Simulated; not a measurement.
# WGe2Se4Ga4, revPBE: a self-consistent calculation at fixed positions

Program: an electronic-structure code (development build), plane waves with its own PAW datasets. The cell is a stack of two films. It was generated, and needn't be a real material.

## Input

Lengths are in Å, energies in eV and positions fractional. Keys for the starting density, mixing and convergence are left out.

```yaml
crystal:
  lattice:
    - [3.604412, 0.008452, -0.011199]
    - [1.811779, 3.95832, -0.128107]
    - [-0.055232, -0.533413, 17.81478]
  atoms:
    - { symbol: W, position: [0.076732, 0.020763, 0.160619] }
    - { symbol: Ge, position: [0.534907, 0.176898, 0.034146] }
    - { symbol: Ge, position: [0.866905, 0.584982, 0.097834] }
    - { symbol: Se, position: [0.711339, 0.677876, 0.706151] }
    - { symbol: Se, position: [0.764426, 0.642501, 0.480727] }
    - { symbol: Ga, position: [0.44455, 0.33415, 0.932338] }
    - { symbol: Ga, position: [0.469776, 0.367489, 0.266289] }
    - { symbol: Ga, position: [0.144152, 0.960564, 0.669627] }
    - { symbol: Ga, position: [0.134111, 0.979135, 0.543185] }
    - { symbol: Se, position: [0.114713, 0.973012, 0.867249] }
    - { symbol: Se, position: [0.204382, 0.919337, 0.327346] }
kpoints:
  mp_grid: { grid: [6, 5, 1], shift: [0.0, 0.0, 0.0] }
magnetization:
  spin_polarized: false
scf:
  occupations: { method: fermi_dirac }
  lower_state_search: "off"
hamiltonian:
  pseudopotentials: { kind: paw }
  xc: revpbe
basis:
  ecutwfc: 420
```

## Result

- Free energy: -56029.5581 eV per cell, -5093.5962 eV per atom (its zero depends on the PAW datasets)
- Energy extrapolated to zero smearing: -56029.4821 eV per cell
- Valence electrons: 158
- k-points at the start of the run: 16
- Spin: not polarised

Electrons near each atom are the smooth valence density's integral over a sphere (radii in Å: W 1.40, Ge 1.40, Se 1.40, Ga 1.40). The spheres may overlap, only waves up to 11 Å⁻¹ are summed, and the values aren't ionic charges.

| Atom | Electrons |
|---|---|
| W 1 | 12.22 |
| Ge 2 | 13.38 |
| Ge 3 | 13.18 |
| Se 4 | 15.37 |
| Se 5 | 15.00 |
| Ga 6 | 12.44 |
| Ga 7 | 11.94 |
| Ga 8 | 12.58 |
| Ga 9 | 12.10 |
| Se 10 | 14.93 |
| Se 11 | 14.92 |

Long-wave Fourier components of the smooth valence density, as its integral over the cell times exp(-iG·r), in electrons:

| h k l | d, Å | Re | Im |
|---|---|---|---|
| 0 0 1 | 17.790 | 7.15 | -4.30 |
| 0 0 2 | 8.895 | 2.77 | -11.3 |
| 0 0 3 | 5.930 | 5.32 | 4.42 |
| 0 0 4 | 4.447 | 0.79 | 1.53 |
| 0 1 0 | 3.949 | 22.8 | 11.5 |
| 0 1 -1 | 3.905 | 8.18 | -37.6 |
| 0 1 1 | 3.806 | -16.2 | -21.6 |
| 0 1 -2 | 3.693 | -13.4 | -10.8 |
| 0 0 5 | 3.558 | -55.8 | -6.08 |
| 0 1 2 | 3.530 | 1.37 | -6.32 |
| 0 1 -3 | 3.383 | -20.5 | -22.1 |
| 1 1 0 | 3.284 | 15.3 | -20.2 |
| 1 0 0 | 3.273 | 8.11 | -9.20 |
| 1 1 -1 | 3.248 | -12.7 | 31.5 |

This state isn't known to be the ground state.
